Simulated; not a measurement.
# Sm2Se4Cs2, PBE: a self-consistent calculation at fixed positions

Program: an electronic-structure code (development build), plane waves with its own PAW datasets. The cell is a known structure type with other elements put in, at an estimated volume. It was generated, and needn't be a real material.

## Input

Lengths are in Å, energies in eV and positions fractional. Keys for the starting density, mixing and convergence are left out.

```yaml
crystal:
  lattice:
    - [0.0, 7.48332535, 0.0]
    - [-2.16025156, 1.24722123, 7.95342909]
    - [2.16025156, 1.24722123, 7.95342909]
  atoms:
    - { symbol: Sm, position: [0.25, 0.25, 0.25], spin: 5.0 }
    - { symbol: Sm, position: [0.75, 0.75, 0.75], spin: 5.0 }
    - { symbol: Se, position: [0.38395, 0.84815, 0.84815] }
    - { symbol: Se, position: [0.88395, 0.34815, 0.34815] }
    - { symbol: Se, position: [0.11605, 0.65185, 0.65185] }
    - { symbol: Se, position: [0.61605, 0.15185, 0.15185] }
    - { symbol: Cs, position: [0.0, 0.0, 0.0] }
    - { symbol: Cs, position: [0.5, 0.5, 0.5] }
kpoints:
  mp_grid: { grid: [3, 4, 4], shift: [0.5, 0.5, 0.5] }
magnetization:
  spin_polarized: true
scf:
  occupations: { method: fermi_dirac }
hamiltonian:
  pseudopotentials: { kind: paw }
  xc: pbe
basis:
  ecutwfc: 420
```

## Result

- Free energy: -49719.5170 eV per cell, -6214.9396 eV per atom (its zero depends on the PAW datasets)
- Energy extrapolated to zero smearing: -49719.3157 eV per cell
- Valence electrons: 114
- k-points at the start of the run: 24 (the crystal's symmetry wasn't imposed)
- Spin: collinear
- Total spin moment of the cell: about 10.0 μB

Electrons near each atom are the smooth valence density's integral over a sphere (radii in Å: Sm 1.40, Se 1.40, Cs 1.40). The spheres may overlap, only waves up to 11 Å⁻¹ are summed, and the values aren't ionic charges. The spin moments are the program's own, from other spheres that don't overlap.

| Atom | Electrons | Spin moment, μB |
|---|---|---|
| Sm 1 | 13.64 | 5.31 |
| Sm 2 | 13.64 | 5.31 |
| Se 3 | 15.08 | -0.15 |
| Se 4 | 15.08 | -0.15 |
| Se 5 | 15.08 | -0.15 |
| Se 6 | 15.08 | -0.15 |
| Cs 7 | 6.71 | -0.01 |
| Cs 8 | 6.71 | -0.01 |

Long-wave Fourier components of the smooth valence density, as its integral over the cell times exp(-iG·r), in electrons:

| h k l | d, Å | Re | Im |
|---|---|---|---|
| 0 1 1 | 7.953 | -33.7 | 0.00 |
| 0 2 2 | 3.977 | -9.04 | 0.00 |
| 1 0 1 | 3.696 | -6.45 | 0.00 |
| 1 1 0 | 3.696 | -6.45 | 0.00 |
| 2 0 0 | 3.696 | -6.45 | 0.00 |
| 1 -1 0 | 3.570 | -19.1 | 0.00 |
| 1 0 -1 | 3.570 | -19.1 | 0.00 |
| 2 1 1 | 3.570 | -19.1 | 0.00 |
| 1 1 2 | 3.170 | 65.8 | 0.00 |
| 1 2 1 | 3.170 | 65.8 | 0.00 |
| 2 -1 -1 | 3.170 | 65.8 | 0.00 |
| 1 -2 -1 | 2.945 | 11.7 | 0.00 |
| 1 -1 -2 | 2.945 | 11.7 | 0.00 |
| 2 2 2 | 2.945 | 11.7 | 0.00 |

This state isn't known to be the ground state. An open f shell has many self-consistent states, and a run often ends in a higher one.
